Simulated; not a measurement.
# Ho4Te4, a composed functional +U: a self-consistent calculation at fixed positions

Program: an electronic-structure code (development build), plane waves with its own PAW datasets. The cell is strained, with displaced atoms. It was generated, and needn't be a real material.

## Input

Lengths are in Å, energies in eV and positions fractional. Keys for the starting density, mixing and convergence are left out.

```yaml
crystal:
  lattice:
    - [-2.843977, 6.008905, 2.962794]
    - [3.001924, -3.034242, 6.143113]
    - [2.938784, 3.035705, 0.032301]
  atoms:
    - { symbol: Ho, position: [0.983747, 0.984456, 0.069255] }
    - { symbol: Ho, position: [0.999093, 0.497701, 0.505683] }
    - { symbol: Ho, position: [0.501577, 0.773891, 0.746012] }
    - { symbol: Ho, position: [0.520417, 0.248972, 0.301528] }
    - { symbol: Te, position: [0.248044, 0.386221, 0.87513] }
    - { symbol: Te, position: [0.248121, 0.906102, 0.360897] }
    - { symbol: Te, position: [0.737028, 0.083335, 0.646907] }
    - { symbol: Te, position: [0.718352, 0.641091, 0.129531] }
kpoints:
  mp_grid: { grid: [3, 3, 5], shift: [0.5, 0.0, 0.5] }
magnetization:
  spin_polarized: false
scf:
  occupations: { method: fermi_dirac }
hamiltonian:
  pseudopotentials: { kind: paw }
  xc:
    exchange: { pbe: { weight: 1.0, kappa: 0.47, mu: 0.2083 } }
    correlation: pbe
  hubbard:
    projectors: all-electron-ortho-atomic
    sites: [{ species: Ho, l: f, u_eff: 3.36 }]
basis:
  ecutwfc: 420
```

## Result

- Free energy: -72998.1195 eV per cell, -9124.7649 eV per atom (its zero depends on the PAW datasets)
- Energy extrapolated to zero smearing: -72997.8488 eV per cell
- Valence electrons: 148
- k-points at the start of the run: 23
- Spin: not polarised

Electrons near each atom are the smooth valence density's integral over a sphere (radii in Å: Ho 1.40, Te 1.40). The spheres may overlap, only waves up to 11 Å⁻¹ are summed, and the values aren't ionic charges.

| Atom | Electrons |
|---|---|
| Ho 1 | 19.18 |
| Ho 2 | 18.99 |
| Ho 3 | 19.23 |
| Ho 4 | 19.07 |
| Te 5 | 14.32 |
| Te 6 | 14.39 |
| Te 7 | 14.50 |
| Te 8 | 14.38 |

Eigenvalues of the Hubbard occupation matrices (for one spin):

- Ho 1 4f: 0.00 0.41 0.99 0.99 0.99 1.00 1.00
- Ho 2 4f: 0.00 0.42 0.99 0.99 1.00 1.00 1.00
- Ho 3 4f: 0.00 0.41 0.99 0.99 0.99 1.00 1.00
- Ho 4 4f: 0.00 0.41 0.99 0.99 1.00 1.00 1.00

Long-wave Fourier components of the smooth valence density, as its integral over the cell times exp(-iG·r), in electrons:

| h k l | d, Å | Re | Im |
|---|---|---|---|
| 0 1 0 | 7.378 | 7.42 | 3.95 |
| 1 0 0 | 6.791 | -3.59 | 4.29 |
| 1 -1 0 | 5.464 | 0.69 | 4.03 |
| 1 1 0 | 4.632 | -4.83 | 3.80 |
| 1 0 1 | 4.074 | 3.78 | -5.47 |
| 0 0 1 | 3.992 | -5.22 | -5.24 |
| 0 2 0 | 3.689 | 9.51 | 8.59 |
| 1 -1 1 | 3.643 | -4.25 | -2.41 |
| 0 1 1 | 3.584 | -1.91 | 1.19 |
| 1 1 1 | 3.494 | 15.4 | -13.5 |
| 1 -2 0 | 3.491 | 19.1 | -4.99 |
| 0 1 -1 | 3.442 | 15.3 | 10.9 |
| 2 0 0 | 3.395 | 17.2 | -7.16 |
| 2 -1 0 | 3.297 | -0.18 | 3.51 |

This state isn't known to be the ground state.
